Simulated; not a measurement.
# Bi2K6Cd, PBE: a self-consistent calculation at fixed positions

Program: an electronic-structure code (development build), plane waves with its own PAW datasets. The cell is a crystal's, with a point defect. It was generated, and needn't be a real material.

## Input

Lengths are in Å, energies in eV and positions fractional. Keys for the starting density, mixing and convergence are left out.

```yaml
crystal:
  lattice:
    - [3.444599, 5.505654, 0.100335]
    - [-3.059376, 5.283245, -0.077668]
    - [0.315006, 0.023159, 10.968871]
  atoms:
    - { symbol: Bi, position: [0.306491, 0.349661, 0.267577] }
    - { symbol: Bi, position: [0.685108, 0.623588, 0.741129] }
    - { symbol: K, position: [0.988149, 0.035333, 0.244344] }
    - { symbol: K, position: [0.018994, 0.004525, 0.744124] }
    - { symbol: K, position: [0.357782, 0.302962, 0.575227] }
    - { symbol: K, position: [0.691247, 0.669679, 0.074833] }
    - { symbol: K, position: [0.380228, 0.255436, 0.930917] }
    - { symbol: K, position: [0.668325, 0.667255, 0.429166] }
    - { symbol: Cd, position: [0.94219, 0.013468, 0.499215] }
kpoints:
  mp_grid: { grid: [3, 4, 2], shift: [0.0, 0.0, 0.5] }
magnetization:
  spin_polarized: false
scf:
  occupations: { method: fermi_dirac }
  lower_state_search: "off"
hamiltonian:
  pseudopotentials: { kind: paw }
  xc: pbe
basis:
  ecutwfc: 420
```

## Result

- Free energy: -42275.7409 eV per cell, -4697.3045 eV per atom (its zero depends on the PAW datasets)
- Energy extrapolated to zero smearing: -42275.7318 eV per cell
- Valence electrons: 104
- k-points at the start of the run: 12
- Spin: not polarised

Electrons near each atom are the smooth valence density's integral over a sphere (radii in Å: Bi 1.40, K 1.40, Cd 1.40). The spheres may overlap, only waves up to 11 Å⁻¹ are summed, and the values aren't ionic charges.

| Atom | Electrons |
|---|---|
| Bi 1 | 12.85 |
| Bi 2 | 12.85 |
| K 3 | 7.88 |
| K 4 | 7.89 |
| K 5 | 7.84 |
| K 6 | 7.82 |
| K 7 | 7.82 |
| K 8 | 7.84 |
| Cd 9 | 18.74 |

Long-wave Fourier components of the smooth valence density, as its integral over the cell times exp(-iG·r), in electrons:

| h k l | d, Å | Re | Im |
|---|---|---|---|
| 0 0 1 | 10.956 | -21.8 | -0.10 |
| 1 0 0 | 5.734 | 5.52 | 8.21 |
| 0 0 2 | 5.478 | -3.68 | -0.08 |
| 0 1 0 | 5.391 | 5.91 | -6.02 |
| 1 1 0 | 5.385 | 2.88 | 1.27 |
| 1 0 1 | 5.188 | -26.2 | -6.91 |
| 1 0 -1 | 4.979 | -4.61 | -2.41 |
| 0 1 -1 | 4.928 | -6.00 | 1.13 |
| 1 1 1 | 4.835 | -6.16 | -2.87 |
| 1 1 -1 | 4.830 | -27.7 | -7.08 |
| 0 1 1 | 4.752 | -21.5 | 1.90 |
| 1 0 2 | 4.064 | 4.40 | 5.24 |
| 0 1 -2 | 3.934 | 8.82 | 0.02 |
| 1 0 -2 | 3.865 | -1.22 | 8.91 |

This state isn't known to be the ground state.
